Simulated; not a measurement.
# NiCa2C2, HSE06: a self-consistent calculation at fixed positions

Program: an electronic-structure code (development build), plane waves with its own PAW datasets. The cell is a known structure type with other elements put in, then strained and with its atoms displaced. It was generated, and needn't be a real material.

## Input

Lengths are in Å, energies in eV and positions fractional. Keys for the starting density, mixing and convergence are left out.

```yaml
crystal:
  lattice:
    - [0.013304, 3.572811, -0.015912]
    - [3.498276, 0.013304, 0.018378]
    - [1.724421, 1.820219, -6.024226]
  atoms:
    - { symbol: Ni, position: [0.99623, 0.956308, 0.012209] }
    - { symbol: Ca, position: [0.324764, 0.371811, 0.29565] }
    - { symbol: Ca, position: [0.640593, 0.653356, 0.671045] }
    - { symbol: C, position: [0.128638, 0.171953, 0.69668] }
    - { symbol: C, position: [0.822805, 0.847469, 0.277966] }
kpoints:
  mp_grid: { grid: [3, 3, 2], shift: [0, 0, 0] }
magnetization:
  spin_polarized: false
scf:
  occupations: { method: fermi_dirac, width: 0.0146 }
hamiltonian:
  pseudopotentials: { kind: paw }
  xc: hse06
basis:
  ecutwfc: 420
```

## Result

The hybrid ran on the mesh above. Its free energy and density were then corrected to a 5×5×3 mesh, by adding the change that a PBE run showed between the two meshes.

- Free energy: -9970.8967 eV per cell, -1994.1793 eV per atom (its zero depends on the PAW datasets)
- Valence electrons: 46
- k-points at the start of the run: 10
- Spin: not polarised

Electrons near each atom are the smooth valence density's integral over a sphere (radii in Å: Ni 1.38, Ca 1.40, C 1.06). The spheres may overlap, only waves up to 11 Å⁻¹ are summed, and the values aren't ionic charges.

| Atom | Electrons |
|---|---|
| Ni 1 | 18.51 |
| Ca 2 | 8.71 |
| Ca 3 | 8.72 |
| C 4 | 3.61 |
| C 5 | 4.04 |

Long-wave Fourier components of the smooth valence density, as its integral over the cell times exp(-iG·r), in electrons:

| h k l | d, Å | Re | Im |
|---|---|---|---|
| 0 0 1 | 6.025 | 8.41 | -2.05 |
| 1 0 1 | 3.434 | 11.0 | -1.45 |
| 1 0 0 | 3.417 | 10.7 | 0.09 |
| 0 1 0 | 3.369 | 8.76 | 4.36 |
| 0 1 1 | 3.350 | 11.9 | 2.72 |
| 0 0 2 | 3.013 | 1.45 | -4.50 |
| 1 0 2 | 2.682 | 18.6 | 0.25 |
| 1 0 -1 | 2.658 | 18.8 | 1.08 |
| 0 1 -1 | 2.652 | 17.6 | 3.18 |
| 0 1 2 | 2.624 | 19.0 | 2.46 |
| 1 1 1 | 2.509 | 25.0 | 4.62 |
| 1 -1 0 | 2.490 | 24.7 | -0.43 |
| 1 1 0 | 2.317 | 7.05 | 3.27 |
| 1 1 2 | 2.315 | 7.24 | 0.55 |

This state isn't known to be the ground state.
